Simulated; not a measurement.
# Cl6Y2, PBE: a self-consistent calculation at fixed positions

Program: an electronic-structure code (development build), plane waves with its own PAW datasets. The cell is a slab in vacuum. It was generated, and needn't be a real material.

## Input

Lengths are in Å, energies in eV and positions fractional. Keys for the starting density, mixing and convergence are left out.

```yaml
crystal:
  lattice:
    - [7.024491, 0.0, 0.0]
    - [1.531113, 6.468485, 0.0]
    - [0.0, 0.0, 17.048457]
  atoms:
    - { symbol: Cl, position: [0.336246, 0.939263, 0.223592] }
    - { symbol: Cl, position: [0.149974, 0.331973, 0.07879] }
    - { symbol: "Y", position: [0.950167, 0.173844, 0.219042] }
    - { symbol: "Y", position: [0.525345, 0.069211, 0.109302] }
    - { symbol: Cl, position: [0.041409, 0.502512, 0.324155] }
    - { symbol: Cl, position: [0.836236, 0.87204, 0.141925] }
    - { symbol: Cl, position: [0.414695, 0.791952, 0.028246] }
    - { symbol: Cl, position: [0.600816, 0.407211, 0.173752] }
kpoints:
  mp_grid: { grid: [3, 3, 1], shift: [0.0, 0.5, 0.0] }
magnetization:
  spin_polarized: false
scf:
  occupations: { method: fermi_dirac }
  lower_state_search: "off"
hamiltonian:
  pseudopotentials: { kind: paw }
  xc: pbe
basis:
  ecutwfc: 420
```

## Result

- Free energy: -14189.0349 eV per cell, -1773.6294 eV per atom (its zero depends on the PAW datasets)
- Energy extrapolated to zero smearing: -14189.0349 eV per cell
- Valence electrons: 64
- k-points at the start of the run: 5
- Spin: not polarised

Electrons near each atom are the smooth valence density's integral over a sphere (radii in Å: Cl 1.28, Y 1.40). The spheres may overlap, only waves up to 11 Å⁻¹ are summed, and the values aren't ionic charges.

| Atom | Electrons |
|---|---|
| Cl 1 | 6.22 |
| Cl 2 | 6.15 |
| Y 3 | 8.56 |
| Y 4 | 8.91 |
| Cl 5 | 6.11 |
| Cl 6 | 6.31 |
| Cl 7 | 6.19 |
| Cl 8 | 6.21 |

Long-wave Fourier components of the smooth valence density, as its integral over the cell times exp(-iG·r), in electrons:

| h k l | d, Å | Re | Im |
|---|---|---|---|
| 0 0 1 | 17.049 | 28.5 | -45.8 |
| 0 0 2 | 8.524 | -12.2 | -29.1 |
| 1 0 0 | 6.836 | -1.07 | -2.37 |
| 0 1 0 | 6.468 | 8.86 | -7.24 |
| 1 0 1 | 6.345 | -9.41 | -4.79 |
| 1 0 -1 | 6.345 | -11.6 | 2.41 |
| 0 1 1 | 6.048 | 1.32 | -7.74 |
| 0 1 -1 | 6.048 | 18.1 | 4.74 |
| 0 0 3 | 5.683 | -11.0 | -5.09 |
| 1 1 0 | 5.354 | -7.72 | -6.42 |
| 1 0 2 | 5.333 | -5.36 | 5.34 |
| 1 0 -2 | 5.333 | -14.2 | -14.9 |
| 0 1 2 | 5.153 | -7.81 | -5.79 |
| 0 1 -2 | 5.153 | 4.58 | 20.3 |

This state isn't known to be the ground state.
